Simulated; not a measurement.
# O6Pb2TeMg, PBE0: a self-consistent calculation at fixed positions

Program: an electronic-structure code (development build), plane waves with its own PAW datasets. The cell is strained, with displaced atoms. It was generated, and needn't be a real material.

## Input

Lengths are in Å, energies in eV and positions fractional. Keys for the starting density, mixing and convergence are left out.

```yaml
crystal:
  lattice:
    - [0.008636, 4.096485, 4.153255]
    - [3.909458, 0.157238, 4.004654]
    - [4.006592, 4.045017, 0.060104]
  atoms:
    - { symbol: O, position: [0.748477, 0.232855, 0.271328] }
    - { symbol: O, position: [0.260068, 0.716149, 0.248745] }
    - { symbol: O, position: [0.261501, 0.728739, 0.751518] }
    - { symbol: O, position: [0.752703, 0.256148, 0.738869] }
    - { symbol: O, position: [0.281801, 0.2511, 0.748781] }
    - { symbol: O, position: [0.752294, 0.727597, 0.264786] }
    - { symbol: Pb, position: [0.236372, 0.261637, 0.256373] }
    - { symbol: Pb, position: [0.755419, 0.735802, 0.737977] }
    - { symbol: Te, position: [0.509087, 0.470452, 0.48922] }
    - { symbol: Mg, position: [0.993504, 0.010994, 0.012784] }
kpoints:
  mp_grid: { grid: [2, 2, 2], shift: [0, 0, 0] }
magnetization:
  spin_polarized: false
scf:
  occupations: { method: cold, width: 0.0219 }
hamiltonian:
  pseudopotentials: { kind: paw }
  xc: pbe0
basis:
  ecutwfc: 420
```

## Result

The hybrid ran on the mesh above. Its free energy and density were then corrected to a 4×4×4 mesh, by adding the change that a PBE run showed between the two meshes.

- Free energy: -36123.5237 eV per cell, -3612.3524 eV per atom (its zero depends on the PAW datasets)
- Valence electrons: 90
- k-points at the start of the run: 8
- Spin: not polarised

Electrons near each atom are the smooth valence density's integral over a sphere (radii in Å: O 0.95, Pb 1.40, Te 1.40, Mg 1.40). The spheres may overlap, only waves up to 11 Å⁻¹ are summed, and the values aren't ionic charges.

| Atom | Electrons |
|---|---|
| O 1 | 5.90 |
| O 2 | 5.76 |
| O 3 | 5.68 |
| O 4 | 5.74 |
| O 5 | 5.84 |
| O 6 | 5.70 |
| Pb 7 | 11.74 |
| Pb 8 | 11.74 |
| Te 9 | 15.40 |
| Mg 10 | 9.74 |

Long-wave Fourier components of the smooth valence density, as its integral over the cell times exp(-iG·r), in electrons:

| h k l | d, Å | Re | Im |
|---|---|---|---|
| 1 1 1 | 4.701 | -2.86 | -2.83 |
| 1 0 0 | 4.686 | -4.25 | 1.17 |
| 0 0 1 | 4.610 | -6.45 | -1.36 |
| 0 1 0 | 4.461 | -7.30 | -2.87 |
| 1 1 0 | 4.044 | 10.6 | 2.41 |
| 1 0 1 | 3.987 | 10.4 | -3.58 |
| 0 1 1 | 3.952 | 10.2 | 2.15 |
| 2 1 1 | 2.917 | 21.5 | 2.99 |
| 1 0 -1 | 2.860 | 20.9 | -0.60 |
| 1 1 2 | 2.846 | 20.3 | 0.20 |
| 1 2 1 | 2.794 | 19.6 | 3.21 |
| 1 -1 0 | 2.769 | 20.1 | -0.20 |
| 0 1 -1 | 2.768 | 20.5 | 1.29 |
| 2 1 0 | 2.476 | 0.45 | -0.74 |

This state isn't known to be the ground state.
